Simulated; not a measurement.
# Ca4Ga4Pt4, a composed functional: a self-consistent calculation at fixed positions

Program: an electronic-structure code (development build), plane waves with its own PAW datasets. The cell is a slab in vacuum. It was generated, and needn't be a real material.

## Input

Lengths are in Å, energies in eV and positions fractional. Keys for the starting density, mixing and convergence are left out.

```yaml
crystal:
  lattice:
    - [7.273052, 0.0, 0.0]
    - [-0.058566, 7.586323, 0.0]
    - [0.0, 0.0, 19.42967007]
  atoms:
    - { symbol: Ca, position: [0.024648, 0.320834, 0.55705219] }
    - { symbol: Ca, position: [0.488752, 0.810017, 0.43747526] }
    - { symbol: Ca, position: [0.51188, 0.202238, 0.55423039] }
    - { symbol: Ca, position: [0.008232, 0.693951, 0.43950479] }
    - { symbol: Ga, position: [0.185036, 0.925845, 0.56252474] }
    - { symbol: Ga, position: [0.352507, 0.441402, 0.44305149] }
    - { symbol: Ga, position: [0.674124, 0.57341, 0.55465979] }
    - { symbol: Ga, position: [0.810564, 0.078716, 0.45247681] }
    - { symbol: Pt, position: [0.313741, 0.618999, 0.5601643] }
    - { symbol: Pt, position: [0.199221, 0.078664, 0.45178993] }
    - { symbol: Pt, position: [0.794168, 0.900338, 0.5547531] }
    - { symbol: Pt, position: [0.698257, 0.410934, 0.43778544] }
kpoints:
  mp_grid: { grid: [3, 3, 1], shift: [0.5, 0.0, 0.0] }
magnetization:
  spin_polarized: false
scf:
  occupations: { method: fermi_dirac, width: 0.0854 }
  lower_state_search: "off"
hamiltonian:
  pseudopotentials: { kind: paw }
  xc: { exchange: r2scan, correlation: pbe }
efield:
  axis: 3
  dipole_correction: true
  amplitude: 0.282
basis:
  ecutwfc: 500
```

## Result

- Free energy: -72586.9961 eV per cell, -6048.9163 eV per atom (its zero depends on the PAW datasets)
- Energy extrapolated to zero smearing: -72586.9315 eV per cell
- Valence electrons: 164
- k-points at the start of the run: 5
- Spin: not polarised

Electrons near each atom are the smooth valence density's integral over a sphere (radii in Å: Ca 1.40, Ga 1.40, Pt 1.40). The spheres may overlap, only waves up to 11 Å⁻¹ are summed, and the values aren't ionic charges.

| Atom | Electrons |
|---|---|
| Ca 1 | 8.35 |
| Ca 2 | 8.40 |
| Ca 3 | 8.41 |
| Ca 4 | 8.35 |
| Ga 5 | 12.04 |
| Ga 6 | 11.96 |
| Ga 7 | 11.98 |
| Ga 8 | 12.06 |
| Pt 9 | 16.98 |
| Pt 10 | 16.95 |
| Pt 11 | 16.95 |
| Pt 12 | 16.98 |

Long-wave Fourier components of the smooth valence density, as the integral over the cell of the density times exp(-iG·r), in electrons:

| h k l | d, Å | Re | Im |
|---|---|---|---|
| 0 0 1 | 19.430 | -152 | 0.64 |
| 0 0 2 | 9.715 | 118 | -1.16 |
| 0 1 0 | 7.586 | 0.22 | 5.17 |
| 1 0 0 | 7.273 | -5.64 | 0.08 |
| 0 1 1 | 7.067 | -9.70 | -2.55 |
| 0 1 -1 | 7.067 | 8.12 | -6.16 |
| 1 0 1 | 6.811 | 6.91 | 0.78 |
| 1 0 -1 | 6.811 | 3.11 | -1.22 |
| 0 0 3 | 6.477 | -70.4 | 1.36 |
| 0 1 2 | 5.979 | 18.5 | -0.70 |
| 0 1 -2 | 5.979 | -13.9 | 5.02 |
| 1 0 2 | 5.822 | -6.32 | -1.01 |
| 1 0 -2 | 5.822 | -0.31 | 2.19 |
| 1 -1 0 | 5.270 | 19.7 | -2.22 |

This state isn't known to be the ground state.
